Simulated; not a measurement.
# Pd2Br4, a composed functional: a self-consistent calculation at fixed positions

Program: an electronic-structure code (development build), plane waves with its own PAW datasets. The cell is a known structure type with other elements put in, at an estimated volume. It was generated, and needn't be a real material.

## Input

Lengths are in Å, energies in eV and positions fractional. Keys for the starting density, mixing and convergence are left out.

```yaml
crystal:
  lattice:
    - [6.346624, 0.0, 0.0]
    - [0.0, 6.346624, 0.0]
    - [0.0, 0.0, 4.33362]
  atoms:
    - { symbol: Pd, position: [0.0, 0.0, 0.0] }
    - { symbol: Pd, position: [0.5, 0.5, 0.5] }
    - { symbol: Br, position: [0.302, 0.302, 0.0] }
    - { symbol: Br, position: [0.198, 0.802, 0.5] }
    - { symbol: Br, position: [0.698, 0.698, 0.0] }
    - { symbol: Br, position: [0.802, 0.198, 0.5] }
kpoints:
  mp_grid: { grid: [2, 2, 3], shift: [0, 0, 0] }
magnetization:
  spin_polarized: false
scf:
  occupations: { method: fermi_dirac }
hamiltonian:
  pseudopotentials: { kind: paw }
  xc:
    exchange: pbe
    correlation: pbe
    exx: { coeff: 0.17, omega: 0.126 }
basis:
  ecutwfc: 420
```

## Result

The hybrid ran on the mesh above. Its free energy and density were then corrected to a 3×3×4 mesh, by adding the change that a PBE run showed between the two meshes.

- Free energy: -25087.4399 eV per cell, -4181.2400 eV per atom (its zero depends on the PAW datasets)
- Valence electrons: 64
- k-points at the start of the run: 6
- Spin: not polarised

Electrons near each atom are the smooth valence density's integral over a sphere (radii in Å: Pd 1.40, Br 1.40). The spheres may overlap, only waves up to 11 Å⁻¹ are summed, and the values aren't ionic charges.

| Atom | Electrons |
|---|---|
| Pd 1 | 16.90 |
| Pd 2 | 16.90 |
| Br 3 | 5.96 |
| Br 4 | 5.96 |
| Br 5 | 5.96 |
| Br 6 | 5.96 |

Long-wave Fourier components of the smooth valence density, as the integral over the cell of the density times exp(-iG·r), in electrons:

| h k l | d, Å | Re | Im |
|---|---|---|---|
| 1 1 0 | 4.488 | 30.8 | 0.00 |
| 1 -1 0 | 4.488 | 30.8 | 0.00 |
| 0 1 1 | 3.579 | 21.3 | 0.00 |
| 0 1 -1 | 3.579 | 21.3 | 0.00 |
| 1 0 1 | 3.579 | 21.3 | 0.00 |
| 1 0 -1 | 3.579 | 21.3 | 0.00 |
| 0 2 0 | 3.173 | 14.5 | 0.00 |
| 2 0 0 | 3.173 | 14.5 | 0.00 |
| 1 1 1 | 3.117 | -10.8 | 0.00 |
| 1 1 -1 | 3.117 | -10.8 | 0.00 |
| 1 -1 1 | 3.117 | 10.8 | 0.00 |
| 1 -1 -1 | 3.117 | 10.8 | 0.00 |
| 1 2 0 | 2.838 | 5.82 | 0.00 |
| 1 -2 0 | 2.838 | -5.82 | 0.00 |

This state isn't known to be the ground state.
